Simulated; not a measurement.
# PbCu6O8, PBE +U: a self-consistent calculation at fixed positions

Program: an electronic-structure code (development build), plane waves with its own PAW datasets. The cell matches entry 9007698 of the Crystallography Open Database, at 1.045 times its volume per atom.

## Input

Lengths are in Å, energies in eV and positions fractional. Keys for the starting density, mixing and convergence are left out.

```yaml
crystal:
  lattice:
    - [0.0, 4.37503275, 4.37503275]
    - [4.37503275, 0.0, 4.37503275]
    - [4.37503275, 4.37503275, 0.0]
  atoms:
    - { symbol: Pb, position: [0.0, 0.0, 0.0] }
    - { symbol: Cu, position: [0.5, 0.0, 0.0] }
    - { symbol: Cu, position: [0.5, 0.0, 0.5] }
    - { symbol: Cu, position: [0.0, 0.5, 0.5] }
    - { symbol: Cu, position: [0.0, 0.5, 0.0] }
    - { symbol: Cu, position: [0.5, 0.5, 0.0] }
    - { symbol: Cu, position: [0.0, 0.0, 0.5] }
    - { symbol: O, position: [0.25, 0.25, 0.25] }
    - { symbol: O, position: [0.75, 0.75, 0.75] }
    - { symbol: O, position: [0.748, 0.252, 0.252] }
    - { symbol: O, position: [0.252, 0.748, 0.252] }
    - { symbol: O, position: [0.252, 0.748, 0.748] }
    - { symbol: O, position: [0.748, 0.252, 0.748] }
    - { symbol: O, position: [0.252, 0.252, 0.748] }
    - { symbol: O, position: [0.748, 0.748, 0.252] }
kpoints:
  mp_grid: { grid: [4, 4, 4], shift: [0.0, 0.0, 0.0] }
magnetization:
  spin_polarized: true
scf:
  occupations: { method: fermi_dirac, width: 0.0395 }
hamiltonian:
  pseudopotentials: { kind: paw }
  xc: pbe
  hubbard: { projectors: atomic, sites: [{ species: Cu, l: d, u_eff: 4.5 }] }
basis:
  ecutwfc: 420
```

## Result

- Free energy: -56177.9028 eV per cell, -3745.1935 eV per atom (its zero depends on the PAW datasets)
- Energy extrapolated to zero smearing: -56177.8846 eV per cell
- Valence electrons: 176
- k-points at the start of the run: 8
- Spin: collinear, with every site's spin moment under 0.01 μB

Electrons near each atom are the smooth valence density's integral over a sphere (radii in Å: Pb 1.40, Cu 1.40, O 0.95). The spheres may overlap, only waves up to 11 Å⁻¹ are summed, and the values aren't ionic charges.

| Atom | Electrons |
|---|---|
| Pb 1 | 12.24 |
| Cu 2 | 18.42 |
| Cu 3 | 18.42 |
| Cu 4 | 18.42 |
| Cu 5 | 18.42 |
| Cu 6 | 18.42 |
| Cu 7 | 18.42 |
| O 8 | 5.57 |
| O 9 | 5.57 |
| O 10 | 5.59 |
| O 11 | 5.59 |
| O 12 | 5.59 |
| O 13 | 5.59 |
| O 14 | 5.59 |
| O 15 | 5.59 |

Long-wave Fourier components of the smooth valence density, as its integral over the cell times exp(-iG·r), in electrons:

| h k l | d, Å | Re | Im |
|---|---|---|---|
| 0 0 1 | 5.052 | 10.2 | 0.00 |
| 0 1 0 | 5.052 | 10.2 | 0.00 |
| 1 0 0 | 5.052 | 10.2 | 0.00 |
| 1 1 1 | 5.052 | 10.2 | 0.00 |
| 0 1 1 | 4.375 | -22.9 | 0.00 |
| 1 0 1 | 4.375 | -22.9 | 0.00 |
| 1 1 0 | 4.375 | -22.9 | 0.00 |
| 0 1 -1 | 3.094 | -21.7 | 0.00 |
| 1 0 -1 | 3.094 | -21.7 | 0.00 |
| 1 1 2 | 3.094 | -21.7 | 0.00 |
| 1 2 1 | 3.094 | -21.7 | 0.00 |
| 1 -1 0 | 3.094 | -21.7 | 0.00 |
| 2 1 1 | 3.094 | -21.7 | 0.00 |
| 0 1 2 | 2.638 | 6.55 | 0.00 |

This state isn't known to be the ground state.
